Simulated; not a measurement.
# ZnPbLi2, PBE: a self-consistent calculation at fixed positions

Program: an electronic-structure code (development build), plane waves with its own PAW datasets. The cell is a known structure type with other elements put in, then strained and with its atoms displaced. It was generated, and needn't be a real material.

## Input

Lengths are in Å, energies in eV and positions fractional. Keys for the starting density, mixing and convergence are left out.

```yaml
crystal:
  lattice:
    - [-0.001892, 3.276603, 3.384124]
    - [3.349803, -0.059995, 3.442227]
    - [3.335095, 3.319997, -0.045287]
  atoms:
    - { symbol: Zn, position: [0.068798, 0.981236, 0.938524] }
    - { symbol: Pb, position: [0.531336, 0.453847, 0.524795] }
    - { symbol: Li, position: [0.241429, 0.233602, 0.283789] }
    - { symbol: Li, position: [0.788295, 0.752677, 0.746452] }
kpoints:
  mp_grid: { grid: [5, 5, 5], shift: [0.0, 0.0, 0.5] }
magnetization:
  spin_polarized: false
scf:
  occupations: { method: fermi_dirac, width: 0.0229 }
  lower_state_search: "off"
hamiltonian:
  pseudopotentials: { kind: paw }
  xc: pbe
basis:
  ecutwfc: 420
```

## Result

- Free energy: -15635.4624 eV per cell, -3908.8656 eV per atom (its zero depends on the PAW datasets)
- Energy extrapolated to zero smearing: -15635.4608 eV per cell
- Valence electrons: 32
- k-points at the start of the run: 63
- Spin: not polarised

Electrons near each atom are the smooth valence density's integral over a sphere (radii in Å: Zn 1.40, Pb 1.40, Li 1.40). The spheres may overlap, only waves up to 11 Å⁻¹ are summed, and the values aren't ionic charges.

| Atom | Electrons |
|---|---|
| Zn 1 | 11.02 |
| Pb 2 | 12.09 |
| Li 3 | 2.74 |
| Li 4 | 2.73 |

Long-wave Fourier components of the smooth valence density, as its integral over the cell times exp(-iG·r), in electrons:

| h k l | d, Å | Re | Im |
|---|---|---|---|
| 0 1 0 | 3.940 | 0.66 | -1.58 |
| 0 0 1 | 3.917 | -1.00 | 5.13 |
| 1 0 0 | 3.851 | 0.08 | -2.22 |
| 1 1 1 | 3.848 | -0.25 | 1.33 |
| 1 1 0 | 3.435 | 13.2 | -1.81 |
| 0 1 1 | 3.343 | 12.1 | 5.65 |
| 1 0 1 | 3.327 | 12.8 | -2.52 |
| 0 1 -1 | 2.427 | 15.5 | 0.94 |
| 1 2 1 | 2.400 | 15.9 | 2.33 |
| 1 0 -1 | 2.391 | 13.7 | -5.57 |
| 1 -1 0 | 2.364 | 14.2 | -6.80 |
| 2 1 1 | 2.354 | 15.1 | -4.68 |
| 1 1 2 | 2.353 | 14.9 | 1.25 |
| 1 2 0 | 2.081 | 1.44 | -2.96 |

This state isn't known to be the ground state.
